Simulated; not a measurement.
# Y2As2Ag2Cd2Se2, a composed functional: a self-consistent calculation at fixed positions

Program: an electronic-structure code (development build), plane waves with its own PAW datasets. The cell is a stack of two films. It was generated, and needn't be a real material.

## Input

Lengths are in Å, energies in eV and positions fractional. Keys for the starting density, mixing and convergence are left out.

```yaml
crystal:
  lattice:
    - [4.370885, 0.056907, -0.029333]
    - [-0.097577, -7.65708, -0.147008]
    - [-0.053741, 0.157073, 7.784457]
  atoms:
    - { symbol: "Y", position: [0.562951, 0.406943, 0.255537] }
    - { symbol: "Y", position: [0.55877, 0.912127, 0.248751] }
    - { symbol: As, position: [0.064437, 0.648793, 0.429716] }
    - { symbol: As, position: [0.081195, 0.157335, 0.087593] }
    - { symbol: Ag, position: [0.06817, 0.15573, 0.427408] }
    - { symbol: Ag, position: [0.062404, 0.660618, 0.089489] }
    - { symbol: Cd, position: [0.760123, 0.25107, 0.796177] }
    - { symbol: Cd, position: [0.242038, 0.760441, 0.65408] }
    - { symbol: Se, position: [0.762025, 0.6394, 0.808517] }
    - { symbol: Se, position: [0.249415, 0.136572, 0.66354] }
kpoints:
  mp_grid: { grid: [4, 3, 3], shift: [0.0, 0.0, 0.0] }
magnetization:
  spin_polarized: false
scf:
  occupations: { method: fermi_dirac }
  lower_state_search: "off"
hamiltonian:
  pseudopotentials: { kind: paw }
  xc:
    exchange: { pbe: { weight: 1.0, kappa: 1.112, mu: 0.261 } }
    correlation: { pbe: { weight: 1.0, beta: 0.0335 } }
basis:
  ecutwfc: 420
```

## Result

- Free energy: -60485.6383 eV per cell, -6048.5638 eV per atom (its zero depends on the PAW datasets)
- Energy extrapolated to zero smearing: -60485.5512 eV per cell
- Valence electrons: 162
- k-points at the start of the run: 19
- Spin: not polarised

Electrons near each atom are the smooth valence density's integral over a sphere (radii in Å: Y 1.40, As 1.40, Ag 1.40, Cd 1.40, Se 1.40). The spheres may overlap, only waves up to 11 Å⁻¹ are summed, and the values aren't ionic charges.

| Atom | Electrons |
|---|---|
| Y 1 | 8.74 |
| Y 2 | 8.74 |
| As 3 | 14.63 |
| As 4 | 14.04 |
| Ag 5 | 18.66 |
| Ag 6 | 18.12 |
| Cd 7 | 18.76 |
| Cd 8 | 19.17 |
| Se 9 | 15.04 |
| Se 10 | 15.79 |

Long-wave Fourier components of the smooth valence density, as its integral over the cell times exp(-iG·r), in electrons:

| h k l | d, Å | Re | Im |
|---|---|---|---|
| 0 0 1 | 7.779 | -9.44 | 10.3 |
| 0 1 0 | 7.651 | 1.27 | -0.25 |
| 0 1 -1 | 5.566 | -12.3 | -0.28 |
| 0 1 1 | 5.350 | -9.48 | 0.35 |
| 1 0 0 | 4.370 | 39.8 | -17.8 |
| 0 0 2 | 3.890 | -19.1 | -11.3 |
| 1 -1 0 | 3.838 | -11.7 | -19.3 |
| 1 0 -1 | 3.833 | 7.50 | 32.2 |
| 0 2 0 | 3.825 | -49.0 | -59.1 |
| 1 0 1 | 3.787 | -9.88 | 15.6 |
| 1 1 0 | 3.752 | 9.19 | -16.8 |
| 0 1 -2 | 3.524 | -10.8 | 15.4 |
| 0 2 -1 | 3.488 | -5.00 | 27.9 |
| 1 -1 1 | 3.452 | 13.1 | -11.6 |

This state isn't known to be the ground state.
